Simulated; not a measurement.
# HgS4Cd, PBEsol with spin-orbit coupling: a self-consistent calculation at fixed positions

Program: an electronic-structure code (development build), plane waves with its own PAW datasets. The cell matches entry 8104216 of the Crystallography Open Database, at 1.045 times its volume per atom.

## Input

Lengths are in Å, energies in eV and positions fractional. Keys for the starting density, mixing and convergence are left out.

```yaml
crystal:
  lattice:
    - [0.0, 0.0, 4.393817]
    - [5.824598, -5.824598, 2.196908]
    - [5.824598, 5.824598, -2.196908]
  atoms:
    - { symbol: Hg, position: [0.0, 0.0, 0.0] }
    - { symbol: S, position: [0.424, 0.014, 0.282] }
    - { symbol: S, position: [0.562, 0.282, 0.986] }
    - { symbol: S, position: [0.156, 0.986, 0.718] }
    - { symbol: S, position: [0.858, 0.718, 0.014] }
    - { symbol: Cd, position: [0.75, 0.5, 0.5] }
kpoints:
  mp_grid: { grid: [5, 3, 3], shift: [0.0, 0.5, 0.5] }
magnetization:
  noncollinear: true
  spin_orbit: true
scf:
  occupations: { method: gaussian, width: 0.0412 }
hamiltonian:
  pseudopotentials: { kind: paw_fr }
  xc: pbesol
basis:
  ecutwfc: 420
```

## Result

- Free energy: -25423.8474 eV per cell, -4237.3079 eV per atom (its zero depends on the PAW datasets)
- Energy extrapolated to zero smearing: -25423.8344 eV per cell
- Valence electrons: 64
- k-points at the start of the run: 23
- Spin: spinor wavefunctions, with every site's spin moment under 0.01 μB

Electrons near each atom are the smooth valence density's integral over a sphere (radii in Å: Hg 1.40, S 1.32, Cd 1.40). The spheres may overlap, only waves up to 11 Å⁻¹ are summed, and the values aren't ionic charges.

| Atom | Electrons |
|---|---|
| Hg 1 | 18.43 |
| S 2 | 4.80 |
| S 3 | 4.80 |
| S 4 | 4.80 |
| S 5 | 4.80 |
| Cd 6 | 18.47 |

Long-wave Fourier components of the smooth valence density, as its integral over the cell times exp(-iG·r), in electrons:

| h k l | d, Å | Re | Im |
|---|---|---|---|
| 0 0 1 | 8.237 | 8.48 | 0.00 |
| 0 1 0 | 8.237 | 8.48 | 0.00 |
| 0 1 1 | 5.825 | 31.0 | 0.00 |
| 0 1 -1 | 5.825 | 31.0 | 0.00 |
| 0 0 2 | 4.119 | 31.4 | 0.00 |
| 0 2 0 | 4.119 | 31.4 | 0.00 |
| 1 0 0 | 4.111 | 12.8 | 15.3 |
| 1 0 -1 | 4.111 | 12.8 | -15.3 |
| 1 1 0 | 4.111 | 12.8 | -15.3 |
| 1 1 -1 | 4.111 | 12.8 | 15.3 |
| 0 1 -2 | 3.684 | -9.61 | 0.00 |
| 0 1 2 | 3.684 | -6.88 | 0.00 |
| 0 2 1 | 3.684 | -9.61 | 0.00 |
| 0 2 -1 | 3.684 | -6.88 | 0.00 |

A later search on this cell and these settings reached a state 174 meV per atom lower, so the state above isn't the ground state.
